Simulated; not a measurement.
# Ti4O12Ba4, r2SCAN +U: a self-consistent calculation at fixed positions

Program: an electronic-structure code (development build), plane waves with its own PAW datasets. The cell is a crystal's, with a point defect. It was generated, and needn't be a real material.

## Input

Lengths are in Å, energies in eV and positions fractional. Keys for the starting density, mixing and convergence are left out.

```yaml
crystal:
  lattice:
    - [4.0124246, 4.0124246, 0.0]
    - [-4.0124246, 4.0124246, 0.0]
    - [0.0, 0.0, 8.0248492]
  atoms:
    - { symbol: Ti, position: [0.0, 0.0, 0.0] }
    - { symbol: Ti, position: [0.0, 0.0, 0.5] }
    - { symbol: Ti, position: [0.5, 0.5, 0.017186461] }
    - { symbol: Ti, position: [0.5, 0.5, 0.482813539] }
    - { symbol: O, position: [0.25, 0.75, 0.0] }
    - { symbol: O, position: [0.25, 0.75, 0.5] }
    - { symbol: O, position: [0.75, 0.25, 0.0] }
    - { symbol: O, position: [0.75, 0.25, 0.5] }
    - { symbol: O, position: [0.25, 0.25, 0.0] }
    - { symbol: O, position: [0.25, 0.25, 0.5] }
    - { symbol: O, position: [0.75, 0.75, 0.0] }
    - { symbol: O, position: [0.75, 0.75, 0.5] }
    - { symbol: O, position: [0.0, 0.0, 0.25] }
    - { symbol: O, position: [0.0, 0.0, 0.75] }
    - { symbol: O, position: [0.5, 0.5, 0.25] }
    - { symbol: O, position: [0.5, 0.5, 0.75], spin: 1.0 }
    - { symbol: Ba, position: [0.5, 0.0, 0.25] }
    - { symbol: Ba, position: [0.5, 0.0, 0.75] }
    - { symbol: Ba, position: [0.0, 0.5, 0.25] }
    - { symbol: Ba, position: [0.0, 0.5, 0.75] }
kpoints:
  mp_grid: { grid: [3, 3, 3], shift: [0.0, 0.0, 0.5] }
magnetization:
  spin_polarized: true
scf:
  occupations: { method: gaussian, width: 0.025 }
hamiltonian:
  pseudopotentials: { kind: paw }
  xc: r2scan
  hubbard:
    projectors: all-electron-ortho-atomic
    sites: [{ species: O, l: p, u_eff: 8.63 }]
basis:
  ecutwfc: 500
total_charge: 1
```

## Result

- Free energy: -40709.5210 eV per cell, -2035.4761 eV per atom (its zero depends on the PAW datasets)
- Energy extrapolated to zero smearing: -40709.5210 eV per cell
- Valence electrons: 159
- k-points at the start of the run: 14 (the crystal's symmetry wasn't imposed)
- Spin: collinear
- Total spin moment of the cell: about 1.0 μB

Electrons near each atom are the smooth valence density's integral over a sphere (radii in Å: Ti 1.40, O 0.95, Ba 1.40). The spheres may overlap, only waves up to 11 Å⁻¹ are summed, and the values aren't ionic charges. The spin moments are the program's own, from other spheres that don't overlap.

| Atom | Electrons | Spin moment, μB |
|---|---|---|
| Ti 1 | 11.30 | 0.00 |
| Ti 2 | 11.30 | 0.00 |
| Ti 3 | 11.41 | -0.01 |
| Ti 4 | 11.41 | -0.01 |
| O 5 | 5.83 | 0.01 |
| O 6 | 5.83 | 0.01 |
| O 7 | 5.83 | 0.01 |
| O 8 | 5.83 | 0.01 |
| O 9 | 5.83 | 0.00 |
| O 10 | 5.83 | 0.00 |
| O 11 | 5.83 | 0.00 |
| O 12 | 5.83 | 0.00 |
| O 13 | 5.83 | 0.00 |
| O 14 | 5.83 | 0.00 |
| O 15 | 5.91 | 0.00 |
| O 16 | 5.54 | 0.84 |
| Ba 17 | 7.39 | 0.00 |
| Ba 18 | 7.38 | 0.01 |
| Ba 19 | 7.39 | 0.00 |
| Ba 20 | 7.38 | 0.01 |

Long-wave Fourier components of the smooth valence density, as its integral over the cell times exp(-iG·r), in electrons:

| h k l | d, Å | Re | Im |
|---|---|---|---|
| 0 0 1 | 8.025 | 0.00 | -2.45 |
| 0 1 0 | 5.674 | 0.30 | 0.00 |
| 1 0 0 | 5.674 | 0.30 | 0.00 |
| 0 1 1 | 4.633 | 0.00 | 2.15 |
| 0 1 -1 | 4.633 | 0.00 | -2.15 |
| 1 0 1 | 4.633 | 0.00 | 2.15 |
| 1 0 -1 | 4.633 | 0.00 | -2.15 |
| 0 0 2 | 4.012 | 33.8 | 0.00 |
| 1 1 0 | 4.012 | 33.3 | 0.00 |
| 1 -1 0 | 4.012 | 33.5 | 0.00 |
| 1 1 1 | 3.589 | 0.00 | -1.97 |
| 1 1 -1 | 3.589 | 0.00 | 1.97 |
| 1 -1 1 | 3.589 | 0.00 | -1.82 |
| 1 -1 -1 | 3.589 | 0.00 | 1.82 |

This state isn't known to be the ground state.
